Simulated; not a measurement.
# Tb2Ir2O12Ba4, a composed functional: a self-consistent calculation at fixed positions

Program: an electronic-structure code (development build), plane waves with its own PAW datasets. The cell is strained, with displaced atoms. It was generated, and needn't be a real material.

## Input

Lengths are in Å, energies in eV and positions fractional. Keys for the starting density, mixing and convergence are left out.

```yaml
crystal:
  lattice:
    - [-4.220287, -0.038658, 4.122023]
    - [4.115218, -0.052033, 4.016954]
    - [-0.013375, 8.218278, -0.090691]
  atoms:
    - { symbol: Tb, position: [0.999749, 0.996575, 0.500659] }
    - { symbol: Tb, position: [0.502565, 0.493623, 0.000187] }
    - { symbol: Ir, position: [0.994435, 0.001667, 0.999119] }
    - { symbol: Ir, position: [0.497004, 0.503188, 0.503484] }
    - { symbol: O, position: [0.265702, 0.736876, 0.500336] }
    - { symbol: O, position: [0.767444, 0.236923, 0.999451] }
    - { symbol: O, position: [0.001127, 0.999229, 0.235566] }
    - { symbol: O, position: [0.502614, 0.502703, 0.734908] }
    - { symbol: O, position: [0.233246, 0.76812, 0.004435] }
    - { symbol: O, position: [0.739567, 0.257519, 0.496341] }
    - { symbol: O, position: [0.001378, 0.001695, 0.762217] }
    - { symbol: O, position: [0.502064, 0.496296, 0.264236] }
    - { symbol: O, position: [0.232969, 0.231709, 0.996291] }
    - { symbol: O, position: [0.731241, 0.739279, 0.496291] }
    - { symbol: O, position: [0.268956, 0.265214, 0.496902] }
    - { symbol: O, position: [0.770698, 0.772384, 0.000256] }
    - { symbol: Ba, position: [0.001268, 0.500847, 0.249188] }
    - { symbol: Ba, position: [0.498771, 0.001892, 0.753315] }
    - { symbol: Ba, position: [0.002926, 0.49866, 0.751146] }
    - { symbol: Ba, position: [0.500313, 0.00193, 0.24714] }
kpoints:
  mp_grid: { grid: [3, 3, 3], shift: [0.0, 0.0, 0.5] }
magnetization:
  spin_polarized: false
scf:
  occupations: { method: fermi_dirac }
  lower_state_search: "off"
hamiltonian:
  pseudopotentials: { kind: paw }
  xc:
    exchange: { pbe: { weight: 1.0, kappa: 0.581, mu: 0.149 } }
    correlation: pbesol
basis:
  ecutwfc: 420
```

## Result

- Free energy: -73702.3811 eV per cell, -3685.1191 eV per atom (its zero depends on the PAW datasets)
- Energy extrapolated to zero smearing: -73701.5929 eV per cell
- Valence electrons: 184
- k-points at the start of the run: 14
- Spin: not polarised

Electrons near each atom are the smooth valence density's integral over a sphere (radii in Å: Tb 1.40, Ir 1.40, O 0.95, Ba 1.40). The spheres may overlap, only waves up to 11 Å⁻¹ are summed, and the values aren't ionic charges.

| Atom | Electrons |
|---|---|
| Tb 1 | 17.35 |
| Tb 2 | 17.29 |
| Ir 3 | 17.10 |
| Ir 4 | 16.94 |
| O 5 | 5.70 |
| O 6 | 5.72 |
| O 7 | 5.70 |
| O 8 | 5.72 |
| O 9 | 5.68 |
| O 10 | 5.66 |
| O 11 | 5.71 |
| O 12 | 5.69 |
| O 13 | 5.73 |
| O 14 | 5.72 |
| O 15 | 5.72 |
| O 16 | 5.76 |
| Ba 17 | 7.38 |
| Ba 18 | 7.39 |
| Ba 19 | 7.38 |
| Ba 20 | 7.39 |

Long-wave Fourier components of the smooth valence density, as the integral over the cell of the density times exp(-iG·r), in electrons:

| h k l | d, Å | Re | Im |
|---|---|---|---|
| 0 0 1 | 8.217 | 0.32 | 0.07 |
| 1 0 0 | 5.897 | 0.27 | 0.35 |
| 0 1 0 | 5.748 | 0.91 | -0.47 |
| 1 0 -1 | 4.822 | 2.36 | 0.92 |
| 1 0 1 | 4.761 | 2.82 | 0.75 |
| 0 1 -1 | 4.751 | 2.20 | -1.25 |
| 0 1 1 | 4.670 | 2.42 | -1.43 |
| 1 -1 0 | 4.167 | 52.5 | 0.08 |
| 0 0 2 | 4.108 | 52.4 | -0.06 |
| 1 1 0 | 4.068 | 52.6 | 1.15 |
| 1 -1 1 | 3.722 | -0.62 | -0.51 |
| 1 -1 -1 | 3.711 | 0.14 | -1.48 |
| 1 1 -1 | 3.678 | -0.61 | -0.02 |
| 1 1 1 | 3.614 | 0.17 | 0.43 |

This state isn't known to be the ground state. Spin polarisation was switched off, and a magnetic state may lie much lower.
